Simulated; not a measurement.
# Si4Nd2, PBE +U: a self-consistent calculation at fixed positions

Program: an electronic-structure code (development build), plane waves with its own PAW datasets. The cell is a known structure type with other elements put in, at an estimated volume. It was generated, and needn't be a real material.

## Input

Lengths are in Å, energies in eV and positions fractional. Keys for the starting density, mixing and convergence are left out.

```yaml
crystal:
  lattice:
    - [0.0, 6.9088982, 0.0]
    - [-1.99442786, 3.4544491, 4.22408242]
    - [1.99442786, 3.4544491, 4.22408242]
  atoms:
    - { symbol: Si, position: [0.08335, 0.25005, 0.24995], spin: 0.0 }
    - { symbol: Si, position: [0.58335, 0.75005, 0.74995], spin: 0.0 }
    - { symbol: Si, position: [0.41665, 0.25005, 0.24995], spin: 0.0 }
    - { symbol: Si, position: [0.91665, 0.75005, 0.74995], spin: 0.0 }
    - { symbol: Nd, position: [0.0, 0.0, 0.0], spin: 3.0 }
    - { symbol: Nd, position: [0.5, 0.5, 0.5], spin: -3.0 }
kpoints:
  mp_grid: { grid: [4, 5, 5], shift: [0.0, 0.0, 0.0] }
magnetization:
  spin_polarized: true
scf:
  occupations: { method: fermi_dirac }
hamiltonian:
  pseudopotentials: { kind: paw }
  xc: pbe
  hubbard:
    projectors: all-electron-ortho-atomic
    sites: [{ species: Nd, l: f, u_eff: 3.86 }]
basis:
  ecutwfc: 420
```

## Result

- Free energy: -17207.4970 eV per cell, -2867.9162 eV per atom (its zero depends on the PAW datasets)
- Energy extrapolated to zero smearing: -17207.4381 eV per cell
- Valence electrons: 44
- k-points at the start of the run: 51 (the crystal's symmetry wasn't imposed)
- Spin: collinear
- Total spin moment of the cell: about 0.0 μB

Electrons near each atom are the smooth valence density's integral over a sphere (radii in Å: Si 1.40, Nd 1.40). The spheres may overlap, only waves up to 11 Å⁻¹ are summed, and the values aren't ionic charges. The spin moments are the program's own, from other spheres that don't overlap.

| Atom | Electrons | Spin moment, μB |
|---|---|---|
| Si 1 | 3.72 | 0.00 |
| Si 2 | 3.72 | 0.00 |
| Si 3 | 3.72 | 0.00 |
| Si 4 | 3.72 | 0.00 |
| Nd 5 | 11.58 | 3.08 |
| Nd 6 | 11.58 | -3.08 |

Long-wave Fourier components of the smooth valence density, as the integral over the cell of the density times exp(-iG·r), in electrons:

| h k l | d, Å | Re | Im |
|---|---|---|---|
| 0 1 1 | 4.224 | 9.88 | 0.00 |
| 1 1 0 | 3.454 | 12.2 | 0.00 |
| 1 0 1 | 3.454 | 12.2 | 0.00 |
| 2 1 1 | 3.454 | 12.2 | 0.00 |
| 1 0 -1 | 2.674 | 12.5 | 0.00 |
| 1 2 1 | 2.674 | 12.5 | 0.00 |
| 1 -1 0 | 2.674 | 12.5 | 0.00 |
| 1 1 2 | 2.674 | 12.5 | 0.00 |
| 2 0 0 | 2.674 | 12.5 | 0.00 |
| 2 2 2 | 2.674 | 12.5 | 0.00 |
| 0 2 2 | 2.112 | 7.53 | 0.00 |
| 0 1 -1 | 1.994 | 6.30 | 0.00 |
| 3 2 1 | 1.994 | 6.29 | 0.00 |
| 3 1 2 | 1.994 | 6.29 | 0.00 |

This state isn't known to be the ground state. An open f shell has many self-consistent states, and a run often ends in a higher one.
